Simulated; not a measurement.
# Ba4Si4N8, PBE: a self-consistent calculation at fixed positions

Program: an electronic-structure code (development build), plane waves with its own PAW datasets. The cell is a slab in vacuum. It was generated, and needn't be a real material.

## Input

Lengths are in Å, energies in eV and positions fractional. Keys for the starting density, mixing and convergence are left out.

```yaml
crystal:
  lattice:
    - [6.369243, 0.0, 0.0]
    - [0.001368, 7.678471, 0.0]
    - [0.0, 0.0, 17.008108]
  atoms:
    - { symbol: Ba, position: [0.441336, 0.92134, 0.048295] }
    - { symbol: Ba, position: [0.683644, 0.459811, 0.017725] }
    - { symbol: Ba, position: [0.846908, 0.079513, 0.155192] }
    - { symbol: Ba, position: [0.621706, 0.55384, 0.221962] }
    - { symbol: Si, position: [0.244819, 0.870734, 0.2896] }
    - { symbol: Si, position: [0.211782, 0.359301, 0.106142] }
    - { symbol: Si, position: [0.415887, 0.139169, 0.258302] }
    - { symbol: Si, position: [0.092621, 0.621522, 0.123632] }
    - { symbol: "N", position: [0.328694, 0.56401, 0.067241] }
    - { symbol: "N", position: [0.16726, 0.084133, 0.282202] }
    - { symbol: "N", position: [0.986503, 0.42414, 0.146966] }
    - { symbol: "N", position: [0.483856, 0.924138, 0.23376] }
    - { symbol: "N", position: [0.867251, 0.733104, 0.05344] }
    - { symbol: "N", position: [0.21218, 0.27066, 0.001413] }
    - { symbol: "N", position: [0.393255, 0.244285, 0.155615] }
    - { symbol: "N", position: [0.0784, 0.74779, 0.205727] }
kpoints:
  mp_grid: { grid: [3, 3, 1], shift: [0.0, 0.5, 0.0] }
magnetization:
  spin_polarized: false
scf:
  occupations: { method: fermi_dirac, width: 0.0867 }
  lower_state_search: "off"
hamiltonian:
  pseudopotentials: { kind: paw }
  xc: pbe
basis:
  ecutwfc: 420
```

## Result

- Free energy: -29415.8483 eV per cell, -1838.4905 eV per atom (its zero depends on the PAW datasets)
- Energy extrapolated to zero smearing: -29415.7114 eV per cell
- Valence electrons: 96
- k-points at the start of the run: 5
- Spin: not polarised

Electrons near each atom are the smooth valence density's integral over a sphere (radii in Å: Ba 1.40, Si 1.40, N 1.02). The spheres may overlap, only waves up to 11 Å⁻¹ are summed, and the values aren't ionic charges.

| Atom | Electrons |
|---|---|
| Ba 1 | 7.32 |
| Ba 2 | 7.45 |
| Ba 3 | 7.35 |
| Ba 4 | 7.33 |
| Si 5 | 4.29 |
| Si 6 | 5.70 |
| Si 7 | 4.75 |
| Si 8 | 5.34 |
| N 9 | 4.93 |
| N 10 | 5.05 |
| N 11 | 5.18 |
| N 12 | 4.95 |
| N 13 | 4.59 |
| N 14 | 4.50 |
| N 15 | 4.95 |
| N 16 | 4.84 |

Long-wave Fourier components of the smooth valence density, as its integral over the cell times exp(-iG·r), in electrons:

| h k l | d, Å | Re | Im |
|---|---|---|---|
| 0 0 1 | 17.008 | 51.1 | -60.3 |
| 0 0 2 | 8.504 | -5.82 | -39.8 |
| 0 1 0 | 7.678 | -2.56 | -0.41 |
| 0 1 1 | 6.998 | -9.14 | -5.27 |
| 0 1 -1 | 6.998 | -11.6 | 2.70 |
| 1 0 0 | 6.369 | -5.11 | -8.19 |
| 1 0 1 | 5.965 | -8.70 | 1.40 |
| 1 0 -1 | 5.965 | 3.80 | -2.37 |
| 0 1 2 | 5.699 | -11.9 | 6.20 |
| 0 1 -2 | 5.699 | -12.3 | -8.88 |
| 0 0 3 | 5.669 | -2.61 | -2.96 |
| 1 0 2 | 5.098 | 0.48 | 0.89 |
| 1 0 -2 | 5.098 | -2.69 | 4.79 |
| 1 1 0 | 4.903 | -8.18 | -6.75 |

This state isn't known to be the ground state.
